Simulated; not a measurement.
# Dy2O12C6H6, r2SCAN: a self-consistent calculation at fixed positions

Program: an electronic-structure code (development build), plane waves with its own PAW datasets. The cell is a slab in vacuum. It was generated, and needn't be a real material.

## Input

Lengths are in Å, energies in eV and positions fractional. Keys for the starting density, mixing and convergence are left out.

```yaml
crystal:
  lattice:
    - [6.294235, 0.0, 0.0]
    - [-2.586446, 5.5372, 0.0]
    - [0.0, 0.0, 18.449896]
  atoms:
    - { symbol: Dy, position: [0.165565, 0.184154, 0.136111], spin: 5.0 }
    - { symbol: Dy, position: [0.426635, 0.42224, 0.343799], spin: 5.0 }
    - { symbol: O, position: [0.827834, 0.242092, 0.161805] }
    - { symbol: O, position: [0.076524, 0.467168, 0.359019] }
    - { symbol: O, position: [0.212136, 0.832154, 0.160536] }
    - { symbol: O, position: [0.447298, 0.072534, 0.359715] }
    - { symbol: O, position: [0.502576, 0.474991, 0.087987] }
    - { symbol: O, position: [0.768093, 0.767223, 0.281707] }
    - { symbol: O, position: [0.285663, 0.031969, 0.030983] }
    - { symbol: O, position: [0.536186, 0.279752, 0.220711] }
    - { symbol: O, position: [0.040654, 0.289548, 0.030837] }
    - { symbol: O, position: [0.276814, 0.540298, 0.227584] }
    - { symbol: O, position: [0.841065, 0.848987, 0.079299] }
    - { symbol: O, position: [0.091696, 0.094055, 0.280818] }
    - { symbol: C, position: [0.477773, 0.033764, 0.024] }
    - { symbol: C, position: [0.699883, 0.269618, 0.221975] }
    - { symbol: C, position: [0.026609, 0.489305, 0.019702] }
    - { symbol: C, position: [0.283891, 0.75018, 0.223999] }
    - { symbol: C, position: [0.6835, 0.691306, 0.111581] }
    - { symbol: C, position: [0.950639, 0.953584, 0.309787] }
    - { symbol: H, position: [0.6077, 0.098915, 0.067127] }
    - { symbol: H, position: [0.854695, 0.355266, 0.260772] }
    - { symbol: H, position: [0.089407, 0.620452, 0.072288] }
    - { symbol: H, position: [0.325461, 0.853524, 0.264364] }
    - { symbol: H, position: [0.693811, 0.711035, 0.171514] }
    - { symbol: H, position: [0.945388, 0.949996, 0.365258] }
kpoints:
  mp_grid: { grid: [3, 3, 1], shift: [0.5, 0.0, 0.0] }
magnetization:
  spin_polarized: true
scf:
  occupations: { method: fermi_dirac }
hamiltonian:
  pseudopotentials: { kind: paw }
  xc: r2scan
basis:
  ecutwfc: 500
```

## Result

- Free energy: -29653.1163 eV per cell, -1140.5045 eV per atom (its zero depends on the PAW datasets)
- Energy extrapolated to zero smearing: -29653.0887 eV per cell
- Valence electrons: 142
- k-points at the start of the run: 5
- Spin: collinear
- Total spin moment of the cell: about 10.0 μB

Electrons near each atom are the smooth valence density's integral over a sphere (radii in Å: Dy 1.40, O 0.95, C 1.06, H 0.66). The spheres may overlap, only waves up to 11 Å⁻¹ are summed, and the values aren't ionic charges. The spin moments are the program's own, from other spheres that don't overlap.

| Atom | Electrons | Spin moment, μB |
|---|---|---|
| Dy 1 | 17.64 | 4.88 |
| Dy 2 | 17.63 | 4.80 |
| O 3 | 5.79 | 0.01 |
| O 4 | 5.35 | 0.91 |
| O 5 | 5.77 | -0.02 |
| O 6 | 5.39 | 0.83 |
| O 7 | 5.81 | 0.00 |
| O 8 | 5.88 | 0.00 |
| O 9 | 5.95 | -0.11 |
| O 10 | 6.34 | 0.00 |
| O 11 | 5.86 | -0.13 |
| O 12 | 5.96 | 0.01 |
| O 13 | 6.04 | 0.00 |
| O 14 | 6.32 | 0.01 |
| C 15 | 4.66 | -0.13 |
| C 16 | 6.02 | 0.00 |
| C 17 | 4.25 | -0.16 |
| C 18 | 5.13 | 0.00 |
| C 19 | 5.28 | 0.00 |
| C 20 | 6.28 | 0.00 |
| H 21 | 0.84 | -0.06 |
| H 22 | 0.82 | 0.00 |
| H 23 | 0.70 | -0.09 |
| H 24 | 1.10 | 0.00 |
| H 25 | 0.87 | 0.00 |
| H 26 | 0.99 | 0.00 |

Long-wave Fourier components of the smooth valence density, as its integral over the cell times exp(-iG·r), in electrons:

| h k l | d, Å | Re | Im |
|---|---|---|---|
| 0 0 1 | 18.450 | 34.5 | -102 |
| 0 0 2 | 9.225 | -25.7 | -20.6 |
| 0 0 3 | 6.150 | 16.6 | -15.9 |
| 1 0 0 | 5.703 | -1.49 | -26.5 |
| 0 1 0 | 5.537 | -2.57 | -27.6 |
| 1 0 1 | 5.448 | -5.24 | -1.14 |
| 1 0 -1 | 5.448 | 30.7 | -8.77 |
| 0 1 1 | 5.303 | -7.08 | -2.23 |
| 0 1 -1 | 5.303 | 30.3 | -11.2 |
| 1 -1 0 | 5.230 | 29.5 | -1.47 |
| 1 -1 1 | 5.032 | 1.44 | -24.7 |
| 1 -1 -1 | 5.032 | 3.35 | 24.7 |
| 1 0 2 | 4.851 | 4.21 | -12.7 |
| 1 0 -2 | 4.851 | 7.29 | 17.5 |

This state isn't known to be the ground state. An open f shell has many self-consistent states, and a run often ends in a higher one.
